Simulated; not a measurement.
# UO2F2, a composed functional: a self-consistent calculation at fixed positions

Program: an electronic-structure code (development build), plane waves with its own PAW datasets. The cell matches entry 9009152 of the Crystallography Open Database, at 1.000 times its volume per atom.

## Input

Lengths are in Å, energies in eV and positions fractional. Keys for the starting density, mixing and convergence are left out.

```yaml
crystal:
  lattice:
    - [2.103, 1.21417, 5.23067]
    - [-2.103, 1.21417, 5.23067]
    - [0.0, -2.42834, 5.23067]
  atoms:
    - { symbol: U, position: [0.0, 0.0, 0.0] }
    - { symbol: O, position: [0.122, 0.122, 0.122] }
    - { symbol: O, position: [0.878, 0.878, 0.878] }
    - { symbol: F, position: [0.294, 0.294, 0.294] }
    - { symbol: F, position: [0.706, 0.706, 0.706] }
kpoints:
  mp_grid: { grid: [3, 3, 3], shift: [0, 0, 0] }
magnetization:
  spin_polarized: false
scf:
  occupations: { method: methfessel_paxton, width: 0.2904 }
hamiltonian:
  pseudopotentials: { kind: paw }
  xc: { preset: r2scan0, exx: 0.21 }
basis:
  ecutwfc: 500
```

## Result

The hybrid ran on the mesh above. Its free energy and density were then corrected to a 5×5×5 mesh, by adding the change that an r2SCAN run showed between the two meshes.

- Free energy: -16854.0455 eV per cell, -3370.8091 eV per atom (its zero depends on the PAW datasets)
- Valence electrons: 40
- k-points at the start of the run: 6
- Spin: not polarised

Electrons near each atom are the smooth valence density's integral over a sphere (radii in Å: U 1.40, O 0.95, F 0.96). The spheres may overlap, only waves up to 11 Å⁻¹ are summed, and the values aren't ionic charges.

| Atom | Electrons |
|---|---|
| U 1 | 11.16 |
| O 2 | 5.64 |
| O 3 | 5.64 |
| F 4 | 6.74 |
| F 5 | 6.74 |

Long-wave Fourier components of the smooth valence density, as the integral over the cell of the density times exp(-iG·r), in electrons:

| h k l | d, Å | Re | Im |
|---|---|---|---|
| 1 1 1 | 5.231 | 11.6 | 0.00 |
| 1 0 0 | 3.548 | 10.6 | 0.00 |
| 0 0 1 | 3.548 | 10.6 | 0.00 |
| 0 1 0 | 3.548 | 10.6 | 0.00 |
| 1 0 1 | 3.304 | -3.27 | 0.00 |
| 0 1 1 | 3.304 | -3.27 | 0.00 |
| 1 1 0 | 3.304 | -3.27 | 0.00 |
| 2 1 1 | 2.669 | 0.74 | 0.00 |
| 1 1 2 | 2.669 | 0.74 | 0.00 |
| 1 2 1 | 2.669 | 0.74 | 0.00 |
| 2 2 2 | 2.615 | 3.77 | 0.00 |
| 2 1 2 | 2.378 | -11.9 | 0.00 |
| 1 2 2 | 2.378 | -11.9 | 0.00 |
| 2 2 1 | 2.378 | -11.9 | 0.00 |

This state isn't known to be the ground state.
